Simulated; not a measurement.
# Li4Pt2, RPBE with spin-orbit coupling: a self-consistent calculation at fixed positions

Program: an electronic-structure code (development build), plane waves with its own PAW datasets. The cell is strained, with displaced atoms. It was generated, and needn't be a real material.

## Input

Lengths are in Å, energies in eV and positions fractional. Keys for the starting density, mixing and convergence are left out.

```yaml
crystal:
  lattice:
    - [4.216813, 0.058433, 0.050042]
    - [-2.026168, 3.766814, 2.775745]
    - [2.089436, -3.647053, 2.661716]
  atoms:
    - { symbol: Li, position: [0.34623, 0.07197, 0.402018] }
    - { symbol: Li, position: [0.337692, 0.579963, 0.907795] }
    - { symbol: Li, position: [0.630606, 0.441832, 0.086197] }
    - { symbol: Li, position: [0.631133, 0.890585, 0.604416] }
    - { symbol: Pt, position: [0.031508, 0.009911, 0.975737] }
    - { symbol: Pt, position: [0.963312, 0.479618, 0.492968] }
kpoints:
  mp_grid: { grid: [5, 4, 4], shift: [0.0, 0.5, 0.5] }
magnetization:
  noncollinear: true
  spin_orbit: true
scf:
  occupations: { method: fermi_dirac, width: 0.0492 }
hamiltonian:
  pseudopotentials: { kind: paw_fr }
  xc: rpbe
basis:
  ecutwfc: 420
```

## Result

- Free energy: -25967.2804 eV per cell, -4327.8801 eV per atom (its zero depends on the PAW datasets)
- Energy extrapolated to zero smearing: -25967.2749 eV per cell
- Valence electrons: 48
- k-points at the start of the run: 40
- Spin: spinor wavefunctions, with every site's spin moment under 0.01 μB

Electrons near each atom are the smooth valence density's integral over a sphere (radii in Å: Li 1.40, Pt 1.40). The spheres may overlap, only waves up to 11 Å⁻¹ are summed, and the values aren't ionic charges.

| Atom | Electrons |
|---|---|
| Li 1 | 2.85 |
| Li 2 | 2.90 |
| Li 3 | 2.87 |
| Li 4 | 2.92 |
| Pt 5 | 16.93 |
| Pt 6 | 16.92 |

Long-wave Fourier components of the smooth valence density, as its integral over the cell times exp(-iG·r), in electrons:

| h k l | d, Å | Re | Im |
|---|---|---|---|
| 0 1 0 | 4.486 | -0.22 | -1.98 |
| 0 0 1 | 4.304 | 0.04 | 1.69 |
| 0 1 -1 | 3.732 | 21.7 | -1.70 |
| 1 0 0 | 3.713 | 20.0 | -0.04 |
| 1 -1 1 | 3.629 | 21.7 | 1.95 |
| 1 0 1 | 3.367 | 0.24 | -3.86 |
| 1 -1 0 | 3.294 | 0.37 | -2.71 |
| 0 1 1 | 2.716 | 12.4 | 2.40 |
| 1 1 0 | 2.562 | 0.10 | -6.07 |
| 1 -2 1 | 2.477 | -0.69 | 1.66 |
| 1 0 -1 | 2.463 | -0.27 | -4.54 |
| 1 -1 2 | 2.442 | 0.53 | -1.01 |
| 0 2 -1 | 2.300 | 0.96 | -3.71 |
| 0 2 0 | 2.243 | 18.3 | 1.02 |

This state isn't known to be the ground state.
